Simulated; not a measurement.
# Os4Zn2, PBE: a self-consistent calculation at fixed positions

Program: an electronic-structure code (development build), plane waves with its own PAW datasets. The cell is a known structure type with other elements put in, at an estimated volume. It was generated, and needn't be a real material.

## Input

Lengths are in Å, energies in eV and positions fractional. Keys for the starting density, mixing and convergence are left out.

```yaml
crystal:
  lattice:
    - [0.0, 0.0, 4.720855]
    - [3.180718, -3.180718, 2.360427]
    - [3.180718, 3.180718, -2.360427]
  atoms:
    - { symbol: Os, position: [0.667, 0.5, 0.834] }
    - { symbol: Os, position: [0.167, 0.166, 0.5] }
    - { symbol: Os, position: [0.333, 0.5, 0.166] }
    - { symbol: Os, position: [0.833, 0.834, 0.5] }
    - { symbol: Zn, position: [0.25, 0.0, 0.0] }
    - { symbol: Zn, position: [0.75, 0.0, 0.0] }
kpoints:
  mp_grid: { grid: [5, 4, 4], shift: [0.0, 0.5, 0.5] }
magnetization:
  spin_polarized: false
scf:
  occupations: { method: gaussian, width: 0.2116 }
  lower_state_search: "off"
hamiltonian:
  pseudopotentials: { kind: paw }
  xc: pbe
basis:
  ecutwfc: 420
```

## Result

- Free energy: -52170.8562 eV per cell, -8695.1427 eV per atom (its zero depends on the PAW datasets)
- Energy extrapolated to zero smearing: -52170.7581 eV per cell
- Valence electrons: 88
- k-points at the start of the run: 26
- Spin: not polarised

Electrons near each atom are the smooth valence density's integral over a sphere (radii in Å: Os 1.40, Zn 1.40). The spheres may overlap, only waves up to 11 Å⁻¹ are summed, and the values aren't ionic charges.

| Atom | Electrons |
|---|---|
| Os 1 | 14.54 |
| Os 2 | 14.54 |
| Os 3 | 14.54 |
| Os 4 | 14.54 |
| Zn 5 | 11.98 |
| Zn 6 | 11.98 |

Long-wave Fourier components of the smooth valence density, as its integral over the cell times exp(-iG·r), in electrons:

| h k l | d, Å | Re | Im |
|---|---|---|---|
| 0 1 0 | 4.498 | 7.94 | 0.00 |
| 0 0 1 | 4.498 | 7.94 | 0.00 |
| 0 1 1 | 3.181 | -1.89 | 0.00 |
| 0 1 -1 | 3.181 | -1.89 | 0.00 |
| 1 0 1 | 2.437 | -20.9 | 0.00 |
| 1 1 1 | 2.437 | 20.9 | 0.00 |
| 1 2 0 | 2.437 | -20.9 | 0.00 |
| 1 -1 0 | 2.437 | 20.9 | 0.00 |
| 1 -1 -1 | 2.437 | -20.9 | 0.00 |
| 1 0 -2 | 2.437 | 20.9 | 0.00 |
| 1 2 -1 | 2.437 | 20.9 | 0.00 |
| 1 1 -2 | 2.437 | -20.9 | 0.00 |
| 2 1 -1 | 2.360 | 12.2 | 0.00 |
| 0 2 0 | 2.249 | 20.2 | 0.00 |

This state isn't known to be the ground state.
